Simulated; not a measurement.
# O4Ag2Ga2, r2SCAN: a self-consistent calculation at fixed positions

Program: an electronic-structure code (development build), plane waves with its own PAW datasets. The cell is strained, with displaced atoms. It was generated, and needn't be a real material.

## Input

Lengths are in Å, energies in eV and positions fractional. Keys for the starting density, mixing and convergence are left out.

```yaml
crystal:
  lattice:
    - [3.013629, 0.000922, 0.003558]
    - [-1.506016, 2.672738, 0.005036]
    - [0.014522, 0.032117, 12.454686]
  atoms:
    - { symbol: O, position: [0.396089, 0.696668, 0.096582] }
    - { symbol: O, position: [0.686276, 0.269592, 0.59266] }
    - { symbol: O, position: [0.378346, 0.654199, 0.408205] }
    - { symbol: O, position: [0.590794, 0.212717, 0.936041] }
    - { symbol: Ag, position: [0.347234, 0.651869, 0.253202] }
    - { symbol: Ag, position: [0.568226, 0.336634, 0.752413] }
    - { symbol: Ga, position: [0.000676, 0.913458, 0.990972] }
    - { symbol: Ga, position: [0.913765, 0.969369, 0.506817] }
kpoints:
  mp_grid: { grid: [7, 7, 2], shift: [0.0, 0.0, 0.5] }
magnetization:
  spin_polarized: false
scf:
  occupations: { method: methfessel_paxton, width: 0.0147 }
  lower_state_search: "off"
hamiltonian:
  pseudopotentials: { kind: paw }
  xc: r2scan
basis:
  ecutwfc: 500
```

## Result

- Free energy: -25060.8008 eV per cell, -3132.6001 eV per atom (its zero depends on the PAW datasets)
- Energy extrapolated to zero smearing: -25060.8007 eV per cell
- Valence electrons: 88
- k-points at the start of the run: 49
- Spin: not polarised

Electrons near each atom are the smooth valence density's integral over a sphere (radii in Å: O 0.95, Ag 1.40, Ga 1.40). The spheres may overlap, only waves up to 11 Å⁻¹ are summed, and the values aren't ionic charges.

| Atom | Electrons |
|---|---|
| O 1 | 5.71 |
| O 2 | 5.77 |
| O 3 | 5.73 |
| O 4 | 5.87 |
| Ag 5 | 18.40 |
| Ag 6 | 18.07 |
| Ga 7 | 13.11 |
| Ga 8 | 12.75 |

Long-wave Fourier components of the smooth valence density, as the integral over the cell of the density times exp(-iG·r), in electrons:

| h k l | d, Å | Re | Im |
|---|---|---|---|
| 0 0 1 | 12.454 | 0.32 | 0.15 |
| 0 0 2 | 6.227 | -0.61 | 0.19 |
| 0 0 3 | 4.152 | 2.45 | 2.72 |
| 0 0 4 | 3.114 | 33.9 | 0.24 |
| 0 1 0 | 2.673 | -0.32 | 4.59 |
| 1 0 0 | 2.626 | -12.6 | 0.44 |
| 1 -1 0 | 2.625 | 4.02 | 0.85 |
| 0 1 1 | 2.616 | 27.5 | 5.94 |
| 0 1 -1 | 2.611 | -25.1 | -1.08 |
| 1 0 1 | 2.572 | -20.5 | -6.58 |
| 1 -1 -1 | 2.568 | -28.9 | -12.3 |
| 1 -1 1 | 2.568 | 27.2 | -4.86 |
| 1 0 -1 | 2.567 | 18.8 | -2.98 |
| 0 0 5 | 2.491 | 1.61 | 6.96 |

This state isn't known to be the ground state.
